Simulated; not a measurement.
# Cr2Cs4F12, r2SCAN: a self-consistent calculation at fixed positions

Program: an electronic-structure code (development build), plane waves with its own PAW datasets. The cell is a slab in vacuum. It was generated, and needn't be a real material.

## Input

Lengths are in Å, energies in eV and positions fractional. Keys for the starting density, mixing and convergence are left out.

```yaml
crystal:
  lattice:
    - [6.003482, 0.0, 0.0]
    - [3.005559, -5.200254, 0.0]
    - [0.0, 0.0, 25.92507221]
  atoms:
    - { symbol: Cr, position: [0.024109, 0.034937, 0.32786794] }
    - { symbol: Cr, position: [0.370627, 0.369298, 0.51754097] }
    - { symbol: Cs, position: [0.359068, 0.363729, 0.37609475] }
    - { symbol: Cs, position: [0.705831, 0.700578, 0.56499132] }
    - { symbol: Cs, position: [0.026537, 0.046164, 0.47151999] }
    - { symbol: Cs, position: [0.362341, 0.359354, 0.65864919] }
    - { symbol: F, position: [0.89933, 0.298807, 0.36449244] }
    - { symbol: F, position: [0.228542, 0.642801, 0.55301912] }
    - { symbol: F, position: [0.509854, 0.492398, 0.47790548] }
    - { symbol: F, position: [0.834951, 0.832793, 0.67213206] }
    - { symbol: F, position: [0.490224, 0.103521, 0.47977011] }
    - { symbol: F, position: [0.838497, 0.425248, 0.66774991] }
    - { symbol: F, position: [0.889478, 0.908083, 0.36543552] }
    - { symbol: F, position: [0.226769, 0.227222, 0.55596314] }
    - { symbol: F, position: [0.296105, 0.906097, 0.36765171] }
    - { symbol: F, position: [0.638825, 0.241718, 0.55587784] }
    - { symbol: F, position: [0.10169, 0.494407, 0.47794295] }
    - { symbol: F, position: [0.426811, 0.830237, 0.6681772] }
kpoints:
  mp_grid: { grid: [4, 4, 1], shift: [0.0, 0.0, 0.0] }
magnetization:
  spin_polarized: false
scf:
  occupations: { method: methfessel_paxton, width: 0.1263 }
  lower_state_search: "off"
hamiltonian:
  pseudopotentials: { kind: paw }
  xc: r2scan
efield:
  axis: 3
  dipole_correction: true
basis:
  ecutwfc: 500
```

## Result

- Free energy: -39227.9976 eV per cell, -2179.3332 eV per atom (its zero depends on the PAW datasets)
- Energy extrapolated to zero smearing: -39227.9638 eV per cell
- Valence electrons: 148
- k-points at the start of the run: 10
- Spin: not polarised

Electrons near each atom are the smooth valence density's integral over a sphere (radii in Å: Cr 1.40, Cs 1.40, F 0.96). The spheres may overlap, only waves up to 11 Å⁻¹ are summed, and the values aren't ionic charges.

| Atom | Electrons |
|---|---|
| Cr 1 | 15.33 |
| Cr 2 | 17.33 |
| Cs 3 | 6.70 |
| Cs 4 | 6.71 |
| Cs 5 | 6.72 |
| Cs 6 | 6.69 |
| F 7 | 6.82 |
| F 8 | 6.80 |
| F 9 | 6.82 |
| F 10 | 6.48 |
| F 11 | 6.83 |
| F 12 | 6.48 |
| F 13 | 6.82 |
| F 14 | 6.76 |
| F 15 | 6.78 |
| F 16 | 6.79 |
| F 17 | 6.81 |
| F 18 | 6.48 |

Long-wave Fourier components of the smooth valence density, as its integral over the cell times exp(-iG·r), in electrons:

| h k l | d, Å | Re | Im |
|---|---|---|---|
| 0 0 1 | 25.925 | -113 | -0.44 |
| 0 0 2 | 12.963 | 38.4 | 1.01 |
| 0 0 3 | 8.642 | 12.4 | 1.06 |
| 0 0 4 | 6.481 | -7.63 | -9.41 |
| 1 1 0 | 5.201 | 9.18 | 13.8 |
| 0 1 0 | 5.200 | -1.21 | -19.1 |
| 1 0 0 | 5.198 | -0.41 | -16.3 |
| 0 0 5 | 5.185 | -29.7 | 22.2 |
| 1 1 1 | 5.099 | -9.17 | -36.6 |
| 1 1 -1 | 5.099 | 0.36 | 2.13 |
| 0 1 1 | 5.099 | -0.16 | -0.18 |
| 0 1 -1 | 5.099 | 15.2 | 37.7 |
| 1 0 1 | 5.096 | 0.69 | -1.88 |
| 1 0 -1 | 5.096 | 13.2 | 35.5 |

This state isn't known to be the ground state.
